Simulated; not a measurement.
# CsCuCl3, PBE with spin-orbit coupling: a self-consistent calculation at fixed positions

Program: an electronic-structure code (development build), plane waves with its own PAW datasets. The cell is a known structure type with other elements put in, at an estimated volume. It was generated, and needn't be a real material.

## Input

Lengths are in Å, energies in eV and positions fractional. Keys for the starting density, mixing and convergence are left out.

```yaml
crystal:
  lattice:
    - [5.064585, 0.0, 0.0]
    - [0.0, 5.064585, 0.0]
    - [0.0, 0.0, 5.064585]
  atoms:
    - { symbol: Cs, position: [0.0, 0.0, 0.0] }
    - { symbol: Cu, position: [0.5, 0.5, 0.5], spin: 1, spin_axis: [0.0, 0.0, 1.0] }
    - { symbol: Cl, position: [0.0, 0.5, 0.5] }
    - { symbol: Cl, position: [0.5, 0.0, 0.5] }
    - { symbol: Cl, position: [0.5, 0.5, 0.0] }
kpoints:
  mp_grid: { grid: [4, 4, 4], shift: [0.5, 0.5, 0.5] }
magnetization:
  noncollinear: true
  spin_orbit: true
scf:
  occupations: { method: fermi_dirac }
hamiltonian:
  pseudopotentials: { kind: paw_fr }
  xc: pbe
basis:
  ecutwfc: 420
```

## Result

- Free energy: -15544.5868 eV per cell, -3108.9174 eV per atom (its zero depends on the PAW datasets)
- Energy extrapolated to zero smearing: -15544.5543 eV per cell
- Valence electrons: 49
- k-points at the start of the run: 6
- Spin: spinor wavefunctions, with every site's spin moment under 0.01 μB

Electrons near each atom are the smooth valence density's integral over a sphere (radii in Å: Cs 1.40, Cu 1.40, Cl 1.28). The spheres may overlap, only waves up to 11 Å⁻¹ are summed, and the values aren't ionic charges.

| Atom | Electrons |
|---|---|
| Cs 1 | 6.71 |
| Cu 2 | 18.10 |
| Cl 3 | 6.18 |
| Cl 4 | 6.18 |
| Cl 5 | 6.18 |

Long-wave Fourier components of the smooth valence density, as the integral over the cell of the density times exp(-iG·r), in electrons:

| h k l | d, Å | Re | Im |
|---|---|---|---|
| 0 0 1 | 5.065 | -16.6 | 0.00 |
| 0 1 0 | 5.065 | -16.6 | 0.00 |
| 1 0 0 | 5.065 | -16.6 | 0.00 |
| 0 1 1 | 3.581 | 15.1 | 0.00 |
| 0 1 -1 | 3.581 | 15.1 | 0.00 |
| 1 0 1 | 3.581 | 15.1 | 0.00 |
| 1 0 -1 | 3.581 | 15.1 | 0.00 |
| 1 1 0 | 3.581 | 15.1 | 0.00 |
| 1 -1 0 | 3.581 | 15.1 | 0.00 |
| 1 1 1 | 2.924 | -1.32 | 0.00 |
| 1 1 -1 | 2.924 | -1.32 | 0.00 |
| 1 -1 1 | 2.924 | -1.32 | 0.00 |
| 1 -1 -1 | 2.924 | -1.32 | 0.00 |
| 0 0 2 | 2.532 | 23.1 | 0.00 |

This state isn't known to be the ground state.
